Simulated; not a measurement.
# C5NSiOH13, r2SCAN: a self-consistent calculation at fixed positions

Program: an electronic-structure code (development build), plane waves with its own PAW datasets. The system is an isolated atom, molecule or cluster in a periodic box.

## Input

Lengths are in Å, energies in eV and positions fractional. Keys for the starting density, mixing and convergence are left out.

```yaml
crystal:
  lattice:
    - [13.157595, 0.0, 0.0]
    - [0.0, 11.78115, 0.0]
    - [0.0, 0.0, 13.162383]
  atoms:
    - { symbol: C, position: [0.445620659, 0.536958862, 0.546392674] }
    - { symbol: C, position: [0.5524038, 0.503388514, 0.502663699] }
    - { symbol: C, position: [0.623212597, 0.487392539, 0.598621847] }
    - { symbol: "N", position: [0.59278033, 0.611825235, 0.441072019] }
    - { symbol: C, position: [0.370352108, 0.551133501, 0.485982428] }
    - { symbol: Si, position: [0.367656658, 0.555365214, 0.344432776] }
    - { symbol: O, position: [0.555536645, 0.402702159, 0.439378395] }
    - { symbol: C, position: [0.424036757, 0.540060584, 0.652118551] }
    - { symbol: H, position: [0.620535132, 0.549737185, 0.650394537] }
    - { symbol: H, position: [0.69829524, 0.476711185, 0.568354505] }
    - { symbol: H, position: [0.600451988, 0.413112236, 0.636125082] }
    - { symbol: H, position: [0.59887833, 0.663045693, 0.498205327] }
    - { symbol: H, position: [0.671532711, 0.588221924, 0.429444935] }
    - { symbol: H, position: [0.30170476, 0.575812495, 0.519081934] }
    - { symbol: H, position: [0.476689069, 0.528371825, 0.31373139] }
    - { symbol: H, position: [0.31196166, 0.462639966, 0.30159501] }
    - { symbol: H, position: [0.340244184, 0.660418289, 0.30420039] }
    - { symbol: H, position: [0.530464379, 0.336954307, 0.485165824] }
    - { symbol: H, position: [0.352503891, 0.547281738, 0.672414666] }
    - { symbol: H, position: [0.474720451, 0.613645935, 0.691637979] }
    - { symbol: H, position: [0.459217071, 0.46239484, 0.69840499] }
kpoints:
  mp_grid: { grid: [1, 1, 1], shift: [0.0, 0.0, 0.0] }
magnetization:
  spin_polarized: false
scf:
  occupations: { method: gaussian, width: 0.025 }
  lower_state_search: "off"
hamiltonian:
  pseudopotentials: { kind: paw }
  xc: r2scan
basis:
  ecutwfc: 500
```

## Result

- Free energy: -3056.1774 eV per cell, -145.5323 eV per atom (its zero depends on the PAW datasets)
- Energy extrapolated to zero smearing: -3056.1774 eV per cell
- Valence electrons: 48
- k-points at the start of the run: 1
- Spin: not polarised

Electrons near each atom are the smooth valence density's integral over a sphere (radii in Å: C 1.06, N 1.02, Si 1.40, O 0.95, H 0.66). The spheres may overlap, only waves up to 11 Å⁻¹ are summed, and the values aren't ionic charges.

| Atom | Electrons |
|---|---|
| C 1 | 4.87 |
| C 2 | 4.51 |
| C 3 | 4.77 |
| N 4 | 5.31 |
| C 5 | 4.70 |
| Si 6 | 4.27 |
| O 7 | 5.88 |
| C 8 | 4.70 |
| H 9 | 1.00 |
| H 10 | 0.90 |
| H 11 | 0.94 |
| H 12 | 1.08 |
| H 13 | 0.86 |
| H 14 | 0.94 |
| H 15 | 0.71 |
| H 16 | 0.76 |
| H 17 | 0.79 |
| H 18 | 0.89 |
| H 19 | 1.03 |
| H 20 | 0.75 |
| H 21 | 0.77 |

Long-wave Fourier components of the smooth valence density, as its integral over the cell times exp(-iG·r), in electrons:

| h k l | d, Å | Re | Im |
|---|---|---|---|
| 0 0 1 | 13.162 | -37.0 | 0.38 |
| 1 0 0 | 13.158 | -37.1 | -0.23 |
| 0 1 0 | 11.781 | -41.3 | 5.95 |
| 1 0 1 | 9.306 | 26.9 | -3.33 |
| 1 0 -1 | 9.306 | 30.9 | -1.25 |
| 0 1 1 | 8.778 | 32.3 | -5.55 |
| 0 1 -1 | 8.778 | 31.2 | -2.45 |
| 1 1 0 | 8.777 | 34.7 | -3.09 |
| 1 -1 0 | 8.777 | 29.2 | 4.43 |
| 1 1 1 | 7.302 | -24.5 | 5.70 |
| 1 1 -1 | 7.302 | -28.4 | 1.93 |
| 1 -1 1 | 7.302 | -21.5 | 0.79 |
| 1 -1 -1 | 7.302 | -24.8 | -2.62 |
| 0 0 2 | 6.581 | 15.5 | -0.02 |

This state isn't known to be the ground state.
